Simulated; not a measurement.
# Ta4O12Ag4, r2SCAN: a self-consistent calculation at fixed positions

Program: an electronic-structure code (development build), plane waves with its own PAW datasets. The cell is a slab in vacuum. It was generated, and needn't be a real material.

## Input

Lengths are in Å, energies in eV and positions fractional. Keys for the starting density, mixing and convergence are left out.

```yaml
crystal:
  lattice:
    - [5.646279, 0.0, 0.0]
    - [0.017499, -5.723842, 0.0]
    - [0.0, 0.0, 21.99041422]
  atoms:
    - { symbol: Ta, position: [0.853708, 0.867354, 0.36649662] }
    - { symbol: Ta, position: [0.353717, 0.368808, 0.54703885] }
    - { symbol: Ta, position: [0.353019, 0.375874, 0.36365975] }
    - { symbol: Ta, position: [0.864772, 0.883506, 0.5481378] }
    - { symbol: O, position: [0.432333, 0.362319, 0.45820624] }
    - { symbol: O, position: [0.927633, 0.87395, 0.64422395] }
    - { symbol: O, position: [0.086985, 0.582806, 0.37559325] }
    - { symbol: O, position: [0.574943, 0.110464, 0.55516978] }
    - { symbol: O, position: [0.588112, 0.65207, 0.35423078] }
    - { symbol: O, position: [0.104015, 0.172317, 0.53861411] }
    - { symbol: O, position: [0.642788, 0.138257, 0.36092401] }
    - { symbol: O, position: [0.140873, 0.654079, 0.54261014] }
    - { symbol: O, position: [0.793847, 0.861659, 0.45824477] }
    - { symbol: O, position: [0.297968, 0.369429, 0.64100657] }
    - { symbol: O, position: [0.137159, 0.086564, 0.3785682] }
    - { symbol: O, position: [0.648323, 0.588491, 0.55896433] }
    - { symbol: Ag, position: [0.863927, 0.380314, 0.4567276] }
    - { symbol: Ag, position: [0.366651, 0.873501, 0.64576922] }
    - { symbol: Ag, position: [0.367766, 0.872391, 0.4594537] }
    - { symbol: Ag, position: [0.860245, 0.387268, 0.64115508] }
kpoints:
  mp_grid: { grid: [3, 3, 1], shift: [0.5, 0.0, 0.0] }
magnetization:
  spin_polarized: false
scf:
  occupations: { method: fermi_dirac }
hamiltonian:
  pseudopotentials: { kind: paw }
  xc: r2scan
basis:
  ecutwfc: 500
```

## Result

- Free energy: -77018.9101 eV per cell, -3850.9455 eV per atom (its zero depends on the PAW datasets)
- Energy extrapolated to zero smearing: -77018.8150 eV per cell
- Valence electrons: 200
- k-points at the start of the run: 5
- Spin: not polarised

Electrons near each atom are the smooth valence density's integral over a sphere (radii in Å: Ta 1.40, O 0.95, Ag 1.40). The spheres may overlap, only waves up to 11 Å⁻¹ are summed, and the values aren't ionic charges.

| Atom | Electrons |
|---|---|
| Ta 1 | 11.38 |
| Ta 2 | 11.90 |
| Ta 3 | 11.18 |
| Ta 4 | 11.17 |
| O 5 | 5.69 |
| O 6 | 5.48 |
| O 7 | 5.75 |
| O 8 | 5.76 |
| O 9 | 5.72 |
| O 10 | 5.83 |
| O 11 | 5.71 |
| O 12 | 5.74 |
| O 13 | 5.72 |
| O 14 | 5.51 |
| O 15 | 5.69 |
| O 16 | 5.69 |
| Ag 17 | 17.82 |
| Ag 18 | 17.69 |
| Ag 19 | 17.82 |
| Ag 20 | 17.71 |

Long-wave Fourier components of the smooth valence density, as its integral over the cell times exp(-iG·r), in electrons:

| h k l | d, Å | Re | Im |
|---|---|---|---|
| 0 0 1 | 21.990 | -159 | 4.10 |
| 0 0 2 | 10.995 | 65.0 | -2.76 |
| 0 0 3 | 7.330 | 18.3 | -3.86 |
| 0 1 0 | 5.724 | -1.94 | 0.44 |
| 1 0 0 | 5.646 | -0.69 | -0.14 |
| 0 1 1 | 5.539 | 1.27 | 0.42 |
| 0 1 -1 | 5.539 | 1.80 | 0.53 |
| 0 0 4 | 5.498 | -44.0 | 9.89 |
| 1 0 1 | 5.469 | 3.88 | 2.94 |
| 1 0 -1 | 5.469 | -3.00 | -3.02 |
| 0 1 2 | 5.077 | -0.72 | -1.27 |
| 0 1 -2 | 5.077 | -0.25 | -3.02 |
| 1 0 2 | 5.023 | -4.02 | -2.58 |
| 1 0 -2 | 5.023 | 3.28 | 3.28 |

This state isn't known to be the ground state.
